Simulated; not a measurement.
# Ga4Se4, PBE: a self-consistent calculation at fixed positions

Program: an electronic-structure code (development build), plane waves with its own PAW datasets. The cell is a known structure type with other elements put in, then strained and with its atoms displaced. It was generated, and needn't be a real material.

## Input

Lengths are in Å, energies in eV and positions fractional. Keys for the starting density, mixing and convergence are left out.

```yaml
crystal:
  lattice:
    - [1.85604, 3.252325, 0.024503]
    - [-1.849452, 3.248521, 0.053514]
    - [-0.125431, 0.194746, 16.264254]
  atoms:
    - { symbol: Ga, position: [0.395267, 0.279476, 0.171006] }
    - { symbol: Ga, position: [0.689182, 0.659668, 0.67222] }
    - { symbol: Ga, position: [0.378672, 0.297185, 0.33941] }
    - { symbol: Ga, position: [0.68952, 0.622856, 0.82935] }
    - { symbol: Se, position: [0.327144, 0.339447, 0.601069] }
    - { symbol: Se, position: [0.632165, 0.700553, 0.092798] }
    - { symbol: Se, position: [0.328763, 0.371833, 0.898036] }
    - { symbol: Se, position: [0.663671, 0.655552, 0.399306] }
kpoints:
  mp_grid: { grid: [6, 6, 2], shift: [0.5, 0.0, 0.5] }
magnetization:
  spin_polarized: false
scf:
  occupations: { method: fermi_dirac }
  lower_state_search: "off"
hamiltonian:
  pseudopotentials: { kind: paw }
  xc: pbe
basis:
  ecutwfc: 420
```

## Result

- Free energy: -37011.8817 eV per cell, -4626.4852 eV per atom (its zero depends on the PAW datasets)
- Energy extrapolated to zero smearing: -37011.8812 eV per cell
- Valence electrons: 116
- k-points at the start of the run: 36
- Spin: not polarised

Electrons near each atom are the smooth valence density's integral over a sphere (radii in Å: Ga 1.40, Se 1.40). The spheres may overlap, only waves up to 11 Å⁻¹ are summed, and the values aren't ionic charges.

| Atom | Electrons |
|---|---|
| Ga 1 | 12.03 |
| Ga 2 | 12.15 |
| Ga 3 | 12.24 |
| Ga 4 | 12.20 |
| Se 5 | 15.12 |
| Se 6 | 15.09 |
| Se 7 | 15.15 |
| Se 8 | 15.22 |

Long-wave Fourier components of the smooth valence density, as its integral over the cell times exp(-iG·r), in electrons:

| h k l | d, Å | Re | Im |
|---|---|---|---|
| 0 0 1 | 16.259 | -0.20 | 1.23 |
| 0 0 2 | 8.130 | -6.13 | 1.41 |
| 0 0 3 | 5.420 | 1.70 | -3.05 |
| 0 0 4 | 4.065 | -59.0 | -0.64 |
| 0 0 5 | 3.252 | 2.55 | -1.79 |
| 1 1 0 | 3.250 | -37.5 | 0.93 |
| 1 0 0 | 3.222 | -45.7 | 3.21 |
| 0 1 0 | 3.216 | -40.2 | -1.23 |
| 1 1 1 | 3.201 | 6.94 | -0.33 |
| 1 1 -1 | 3.172 | -2.91 | -0.01 |
| 0 1 1 | 3.170 | -5.67 | -6.67 |
| 1 0 -1 | 3.162 | 1.93 | -7.38 |
| 1 0 1 | 3.160 | -5.19 | 7.37 |
| 0 1 -1 | 3.139 | 6.88 | 11.4 |

This state isn't known to be the ground state.
